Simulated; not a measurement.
# Ru4Sb4, PBE: a self-consistent calculation at fixed positions

Program: an electronic-structure code (development build), plane waves with its own PAW datasets. The cell is disordered. It was generated, and needn't be a real material.

## Input

Lengths are in Å, energies in eV and positions fractional. Keys for the starting density, mixing and convergence are left out.

```yaml
crystal:
  lattice:
    - [5.612843, -0.655639, -0.228265]
    - [0.366216, 4.47253, 0.569262]
    - [-0.057554, -0.715963, 5.7866]
  atoms:
    - { symbol: Ru, position: [0.363818, 0.720106, 0.106629] }
    - { symbol: Ru, position: [0.999744, 0.831733, 0.760652] }
    - { symbol: Ru, position: [0.527519, 0.298574, 0.823485] }
    - { symbol: Ru, position: [0.286337, 0.215389, 0.357011] }
    - { symbol: Sb, position: [0.85889, 0.355141, 0.504234] }
    - { symbol: Sb, position: [0.974052, 0.329644, 0.009263] }
    - { symbol: Sb, position: [0.922756, 0.826387, 0.23917] }
    - { symbol: Sb, position: [0.576172, 0.807944, 0.533817] }
kpoints:
  mp_grid: { grid: [3, 4, 3], shift: [0.0, 0.5, 0.0] }
magnetization:
  spin_polarized: false
scf:
  occupations: { method: fermi_dirac }
  lower_state_search: "off"
hamiltonian:
  pseudopotentials: { kind: paw }
  xc: pbe
basis:
  ecutwfc: 420
```

## Result

- Free energy: -49443.8029 eV per cell, -6180.4754 eV per atom (its zero depends on the PAW datasets)
- Energy extrapolated to zero smearing: -49443.6486 eV per cell
- Valence electrons: 124
- k-points at the start of the run: 18
- Spin: not polarised

Electrons near each atom are the smooth valence density's integral over a sphere (radii in Å: Ru 1.40, Sb 1.40). The spheres may overlap, only waves up to 11 Å⁻¹ are summed, and the values aren't ionic charges.

| Atom | Electrons |
|---|---|
| Ru 1 | 15.06 |
| Ru 2 | 15.21 |
| Ru 3 | 14.98 |
| Ru 4 | 15.15 |
| Sb 5 | 13.53 |
| Sb 6 | 13.47 |
| Sb 7 | 13.57 |
| Sb 8 | 13.39 |

Long-wave Fourier components of the smooth valence density, as its integral over the cell times exp(-iG·r), in electrons:

| h k l | d, Å | Re | Im |
|---|---|---|---|
| 0 0 1 | 5.827 | -2.20 | -3.57 |
| 1 0 0 | 5.648 | 8.37 | 2.00 |
| 0 1 0 | 4.520 | -0.39 | 0.81 |
| 1 0 -1 | 4.130 | 17.9 | -6.49 |
| 1 0 1 | 3.985 | -7.73 | -13.6 |
| 1 -1 0 | 3.599 | 3.25 | -4.39 |
| 0 1 1 | 3.574 | -1.37 | -0.12 |
| 0 1 -1 | 3.569 | -10.8 | 3.67 |
| 1 1 0 | 3.463 | 0.41 | -1.81 |
| 1 -1 -1 | 3.095 | -18.8 | 5.80 |
| 1 -1 1 | 3.030 | 5.69 | -2.63 |
| 1 1 -1 | 3.005 | 25.8 | -2.77 |
| 1 1 1 | 2.950 | 7.06 | 16.9 |
| 0 0 2 | 2.914 | 1.38 | 2.59 |

This state isn't known to be the ground state.
